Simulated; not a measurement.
# Ga4Zr2, a composed functional: a self-consistent calculation at fixed positions

Program: an electronic-structure code (development build), plane waves with its own PAW datasets. The cell is a known structure type with other elements put in, at an estimated volume. It was generated, and needn't be a real material.

## Input

Lengths are in Å, energies in eV and positions fractional. Keys for the starting density, mixing and convergence are left out.

```yaml
crystal:
  lattice:
    - [3.738285, 0.0, 0.0]
    - [1.869142, -7.386696, 0.0]
    - [0.0, 0.0, -3.709971]
  atoms:
    - { symbol: Ga, position: [0.75, 0.5, 0.75] }
    - { symbol: Ga, position: [0.25, 0.5, 0.25] }
    - { symbol: Zr, position: [0.106, 0.788, 0.75] }
    - { symbol: Zr, position: [0.894, 0.212, 0.25] }
    - { symbol: Ga, position: [0.441, 0.118, 0.75] }
    - { symbol: Ga, position: [0.559, 0.882, 0.25] }
kpoints:
  mp_grid: { grid: [3, 2, 3], shift: [0, 0, 0] }
magnetization:
  spin_polarized: false
scf:
  occupations: { method: fermi_dirac }
hamiltonian:
  pseudopotentials: { kind: paw }
  xc:
    exchange: pbe
    correlation: pbe
    exx: { coeff: 0.255, omega: 0.308 }
basis:
  ecutwfc: 420
```

## Result

The hybrid ran on the mesh above. Its free energy and density were then corrected to a 5×3×5 mesh, by adding the change that a PBE run showed between the two meshes.

- Free energy: -23508.1586 eV per cell, -3918.0264 eV per atom (its zero depends on the PAW datasets)
- Valence electrons: 76
- k-points at the start of the run: 8
- Spin: not polarised

Electrons near each atom are the smooth valence density's integral over a sphere (radii in Å: Ga 1.40, Zr 1.40). The spheres may overlap, only waves up to 11 Å⁻¹ are summed, and the values aren't ionic charges.

| Atom | Electrons |
|---|---|
| Ga 1 | 12.28 |
| Ga 2 | 12.28 |
| Zr 3 | 10.11 |
| Zr 4 | 10.11 |
| Ga 5 | 12.37 |
| Ga 6 | 12.37 |

Long-wave Fourier components of the smooth valence density, as its integral over the cell times exp(-iG·r), in electrons:

| h k l | d, Å | Re | Im |
|---|---|---|---|
| 0 1 0 | 7.387 | -1.38 | 0.00 |
| 0 2 0 | 3.693 | 8.85 | 0.00 |
| 1 0 0 | 3.624 | -7.35 | 0.00 |
| 1 1 0 | 3.624 | -7.35 | 0.00 |
| 0 1 1 | 3.315 | 0.24 | 0.00 |
| 0 1 -1 | 3.315 | -0.24 | 0.00 |
| 1 2 0 | 2.978 | -12.8 | 0.00 |
| 1 -1 0 | 2.978 | -12.8 | 0.00 |
| 0 2 1 | 2.617 | 12.2 | 0.00 |
| 0 2 -1 | 2.617 | -12.2 | 0.00 |
| 1 0 1 | 2.592 | -4.68 | 0.00 |
| 1 0 -1 | 2.592 | 4.68 | 0.00 |
| 1 1 1 | 2.592 | 4.67 | 0.00 |
| 1 1 -1 | 2.592 | -4.67 | 0.00 |

This state isn't known to be the ground state.
